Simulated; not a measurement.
# HGeGaSr, PBE: a self-consistent calculation at fixed positions

Program: an electronic-structure code (development build), plane waves with its own PAW datasets. The cell is a known structure type with other elements put in, then strained and with its atoms displaced. It was generated, and needn't be a real material.

## Input

Lengths are in Å, energies in eV and positions fractional. Keys for the starting density, mixing and convergence are left out.

```yaml
crystal:
  lattice:
    - [4.139582, 0.02152, -0.062161]
    - [-2.051154, 3.567456, 0.032693]
    - [-0.072367, 0.002168, 4.993885]
  atoms:
    - { symbol: H, position: [0.713956, 0.3827, 0.909964] }
    - { symbol: Ge, position: [0.343153, 0.621813, 0.430831] }
    - { symbol: Ga, position: [0.654629, 0.337116, 0.561807] }
    - { symbol: Sr, position: [0.985746, 0.022562, 0.019741] }
kpoints:
  mp_grid: { grid: [5, 5, 4], shift: [0.5, 0.5, 0.5] }
magnetization:
  spin_polarized: false
scf:
  occupations: { method: fermi_dirac }
  lower_state_search: "off"
hamiltonian:
  pseudopotentials: { kind: paw }
  xc: pbe
basis:
  ecutwfc: 420
```

## Result

- Free energy: -11639.4366 eV per cell, -2909.8592 eV per atom (its zero depends on the PAW datasets)
- Energy extrapolated to zero smearing: -11639.4358 eV per cell
- Valence electrons: 38
- k-points at the start of the run: 50
- Spin: not polarised

Electrons near each atom are the smooth valence density's integral over a sphere (radii in Å: H 0.66, Ge 1.40, Ga 1.40, Sr 1.40). The spheres may overlap, only waves up to 11 Å⁻¹ are summed, and the values aren't ionic charges.

| Atom | Electrons |
|---|---|
| H 1 | 0.69 |
| Ge 2 | 13.22 |
| Ga 3 | 12.35 |
| Sr 4 | 8.09 |

Long-wave Fourier components of the smooth valence density, as its integral over the cell times exp(-iG·r), in electrons:

| h k l | d, Å | Re | Im |
|---|---|---|---|
| 0 0 1 | 4.992 | -13.4 | -1.29 |
| 1 0 0 | 3.599 | -6.15 | 0.55 |
| 0 1 0 | 3.578 | -7.98 | -2.37 |
| 1 -1 0 | 3.566 | -1.01 | 2.10 |
| 1 0 -1 | 2.955 | 20.4 | 1.70 |
| 1 -1 -1 | 2.938 | 1.46 | 0.91 |
| 0 1 1 | 2.910 | 20.3 | 0.39 |
| 0 1 -1 | 2.907 | 8.57 | -0.28 |
| 1 0 1 | 2.885 | 7.15 | 1.05 |
| 1 -1 1 | 2.867 | 16.2 | -1.84 |
| 0 0 2 | 2.496 | 15.1 | 0.53 |
| 1 1 0 | 2.076 | 17.3 | 1.59 |
| 1 0 -2 | 2.075 | -11.5 | 1.70 |
| 1 -1 -2 | 2.070 | 8.97 | 0.24 |

This state isn't known to be the ground state.
